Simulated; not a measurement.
# Ca2Br4O8, RPBE: a self-consistent calculation at fixed positions

Program: an electronic-structure code (development build), plane waves with its own PAW datasets. The cell is disordered. It was generated, and needn't be a real material.

## Input

Lengths are in Å, energies in eV and positions fractional. Keys for the starting density, mixing and convergence are left out.

```yaml
crystal:
  lattice:
    - [7.800135, 0.426042, 0.032245]
    - [-0.731006, 6.938287, -0.719299]
    - [-0.557199, 0.376472, 7.462158]
  atoms:
    - { symbol: Ca, position: [0.98651, 0.394109, 0.622474] }
    - { symbol: Ca, position: [0.477778, 0.491671, 0.436888] }
    - { symbol: Br, position: [0.079351, 0.925664, 0.83443] }
    - { symbol: Br, position: [0.370351, 0.931646, 0.183345] }
    - { symbol: Br, position: [0.762289, 0.424026, 0.053328] }
    - { symbol: Br, position: [0.861321, 0.910807, 0.20406] }
    - { symbol: O, position: [0.144277, 0.811211, 0.466436] }
    - { symbol: O, position: [0.096702, 0.560792, 0.219815] }
    - { symbol: O, position: [0.601909, 0.839316, 0.817302] }
    - { symbol: O, position: [0.196391, 0.302913, 0.017548] }
    - { symbol: O, position: [0.573435, 0.051424, 0.560761] }
    - { symbol: O, position: [0.799028, 0.814017, 0.569382] }
    - { symbol: O, position: [0.411959, 0.230535, 0.797581] }
    - { symbol: O, position: [0.333917, 0.635365, 0.833521] }
kpoints:
  mp_grid: { grid: [3, 3, 3], shift: [0.5, 0.0, 0.0] }
magnetization:
  spin_polarized: false
scf:
  occupations: { method: methfessel_paxton, width: 0.1768 }
  lower_state_search: "off"
hamiltonian:
  pseudopotentials: { kind: paw }
  xc: rpbe
basis:
  ecutwfc: 420
```

## Result

- Free energy: -19318.1991 eV per cell, -1379.8714 eV per atom (its zero depends on the PAW datasets)
- Energy extrapolated to zero smearing: -19318.1915 eV per cell
- Valence electrons: 96
- k-points at the start of the run: 14
- Spin: not polarised

Electrons near each atom are the smooth valence density's integral over a sphere (radii in Å: Ca 1.40, Br 1.40, O 0.95). The spheres may overlap, only waves up to 11 Å⁻¹ are summed, and the values aren't ionic charges.

| Atom | Electrons |
|---|---|
| Ca 1 | 8.05 |
| Ca 2 | 8.05 |
| Br 3 | 5.67 |
| Br 4 | 5.71 |
| Br 5 | 5.81 |
| Br 6 | 5.70 |
| O 7 | 5.14 |
| O 8 | 5.14 |
| O 9 | 5.06 |
| O 10 | 5.12 |
| O 11 | 5.12 |
| O 12 | 5.15 |
| O 13 | 5.11 |
| O 14 | 5.13 |

Long-wave Fourier components of the smooth valence density, as its integral over the cell times exp(-iG·r), in electrons:

| h k l | d, Å | Re | Im |
|---|---|---|---|
| 1 0 0 | 7.783 | -0.11 | -6.89 |
| 0 0 1 | 7.467 | -3.05 | 7.27 |
| 0 1 0 | 6.997 | -1.64 | 9.08 |
| 1 0 -1 | 5.586 | 1.88 | -1.12 |
| 1 -1 0 | 5.348 | -1.32 | 2.45 |
| 0 1 -1 | 5.233 | -3.23 | -9.75 |
| 1 0 1 | 5.209 | 1.14 | -12.0 |
| 1 1 0 | 5.069 | -6.33 | 8.56 |
| 0 1 1 | 4.987 | 3.19 | -2.74 |
| 1 -1 -1 | 4.371 | 7.10 | -1.66 |
| 1 1 -1 | 4.360 | -4.52 | -2.75 |
| 1 -1 1 | 4.325 | -2.92 | 3.39 |
| 1 1 1 | 4.046 | -1.57 | -13.9 |
| 2 0 0 | 3.891 | 6.58 | -1.46 |

This state isn't known to be the ground state.
